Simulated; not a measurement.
# SrGeO3, r2SCAN: a self-consistent calculation at fixed positions

Program: an electronic-structure code (development build), plane waves with its own PAW datasets. The cell matches entry 1551300 of the Crystallography Open Database, at 1.047 times its volume per atom.

## Input

Lengths are in Å, energies in eV and positions fractional. Keys for the starting density, mixing and convergence are left out.

```yaml
crystal:
  lattice:
    - [3.85763054, 0.0, 0.0]
    - [0.0, 3.85763054, 0.0]
    - [0.0, 0.0, 3.85763054]
  atoms:
    - { symbol: Sr, position: [0.0, 0.0, 0.0] }
    - { symbol: Ge, position: [0.5, 0.5, 0.5] }
    - { symbol: O, position: [0.0, 0.5, 0.5] }
    - { symbol: O, position: [0.5, 0.0, 0.5] }
    - { symbol: O, position: [0.5, 0.5, 0.0] }
kpoints:
  mp_grid: { grid: [5, 5, 5], shift: [0.0, 0.0, 0.0] }
magnetization:
  spin_polarized: false
scf:
  occupations: { method: tetrahedron }
  lower_state_search: "off"
hamiltonian:
  pseudopotentials: { kind: paw }
  xc: r2scan
basis:
  ecutwfc: 500
```

## Result

- Free energy: -9568.1037 eV per cell, -1913.6207 eV per atom (its zero depends on the PAW datasets)
- Valence electrons: 42
- k-points at the start of the run: 10
- Spin: not polarised

Electrons near each atom are the smooth valence density's integral over a sphere (radii in Å: Sr 1.40, Ge 1.40, O 0.95). The spheres may overlap, only waves up to 11 Å⁻¹ are summed, and the values aren't ionic charges.

| Atom | Electrons |
|---|---|
| Sr 1 | 7.99 |
| Ge 2 | 14.06 |
| O 3 | 5.80 |
| O 4 | 5.80 |
| O 5 | 5.80 |

Long-wave Fourier components of the smooth valence density, as its integral over the cell times exp(-iG·r), in electrons:

| h k l | d, Å | Re | Im |
|---|---|---|---|
| 0 0 1 | 3.858 | -9.75 | 0.00 |
| 0 1 0 | 3.858 | -9.75 | 0.00 |
| 1 0 0 | 3.858 | -9.75 | 0.00 |
| 0 1 1 | 2.728 | 8.77 | 0.00 |
| 0 1 -1 | 2.728 | 8.77 | 0.00 |
| 1 0 1 | 2.728 | 8.77 | 0.00 |
| 1 0 -1 | 2.728 | 8.77 | 0.00 |
| 1 1 0 | 2.728 | 8.77 | 0.00 |
| 1 -1 0 | 2.728 | 8.77 | 0.00 |
| 1 1 1 | 2.227 | 5.56 | 0.00 |
| 1 1 -1 | 2.227 | 5.56 | 0.00 |
| 1 -1 1 | 2.227 | 5.56 | 0.00 |
| 1 -1 -1 | 2.227 | 5.56 | 0.00 |
| 0 0 2 | 1.929 | 17.9 | 0.00 |

This state isn't known to be the ground state.
